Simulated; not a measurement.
# P8V2, a composed functional: a self-consistent calculation at fixed positions

Program: an electronic-structure code (development build), plane waves with its own PAW datasets. The cell is strained, with displaced atoms. It was generated, and needn't be a real material.

## Input

Lengths are in Å, energies in eV and positions fractional. Keys for the starting density, mixing and convergence are left out.

```yaml
crystal:
  lattice:
    - [5.203896, -0.013727, -0.008599]
    - [2.616299, -5.47507, -0.016592]
    - [2.081427, -0.017748, -5.417507]
  atoms:
    - { symbol: P, position: [0.513335, 0.535156, 0.808008] }
    - { symbol: P, position: [0.955548, 0.5665, 0.664221] }
    - { symbol: P, position: [0.498636, 0.466026, 0.196502] }
    - { symbol: P, position: [0.038674, 0.448113, 0.298804] }
    - { symbol: V, position: [0.053536, 0.873136, 0.741485] }
    - { symbol: V, position: [0.945352, 0.1333, 0.263719] }
    - { symbol: P, position: [0.371893, 0.845182, 0.333132] }
    - { symbol: P, position: [0.829, 0.814465, 0.156599] }
    - { symbol: P, position: [0.626225, 0.184237, 0.681512] }
    - { symbol: P, position: [0.196801, 0.186319, 0.825616] }
kpoints:
  mp_grid: { grid: [3, 2, 2], shift: [0, 0, 0] }
magnetization:
  spin_polarized: false
scf:
  occupations: { method: gaussian, width: 0.0961 }
hamiltonian:
  pseudopotentials: { kind: paw }
  xc:
    exchange: pbe
    correlation: pbe
    exx: { coeff: 0.131, omega: 0.171 }
basis:
  ecutwfc: 420
```

## Result

The hybrid ran on the mesh above. Its free energy and density were then corrected to a 4×4×4 mesh, by adding the change that a PBE run showed between the two meshes.

- Free energy: -11873.5863 eV per cell, -1187.3586 eV per atom (its zero depends on the PAW datasets)
- Valence electrons: 66
- k-points at the start of the run: 8
- Spin: not polarised

Electrons near each atom are the smooth valence density's integral over a sphere (radii in Å: P 1.39, V 1.40). The spheres may overlap, only waves up to 11 Å⁻¹ are summed, and the values aren't ionic charges.

| Atom | Electrons |
|---|---|
| P 1 | 5.01 |
| P 2 | 4.98 |
| P 3 | 4.84 |
| P 4 | 5.09 |
| V 5 | 12.72 |
| V 6 | 12.72 |
| P 7 | 4.96 |
| P 8 | 4.96 |
| P 9 | 5.17 |
| P 10 | 4.86 |

Long-wave Fourier components of the smooth valence density, as its integral over the cell times exp(-iG·r), in electrons:

| h k l | d, Å | Re | Im |
|---|---|---|---|
| 0 1 0 | 5.468 | 7.93 | -0.31 |
| 0 0 1 | 5.414 | -1.69 | 0.00 |
| 1 1 0 | 4.442 | 15.9 | -0.18 |
| 1 0 0 | 4.432 | 17.6 | 0.19 |
| 1 1 1 | 4.180 | -9.57 | 1.04 |
| 1 0 1 | 4.160 | 3.44 | -0.52 |
| 0 1 1 | 3.856 | -9.60 | 0.51 |
| 0 1 -1 | 3.839 | 7.91 | -0.23 |
| 1 0 -1 | 2.984 | -6.91 | 0.45 |
| 1 1 -1 | 2.983 | 7.79 | 0.11 |
| 1 2 0 | 2.920 | 4.39 | -0.54 |
| 1 -1 0 | 2.910 | 7.09 | -0.72 |
| 1 2 1 | 2.845 | -22.1 | 1.50 |
| 1 -1 1 | 2.826 | 20.8 | 0.62 |

This state isn't known to be the ground state.
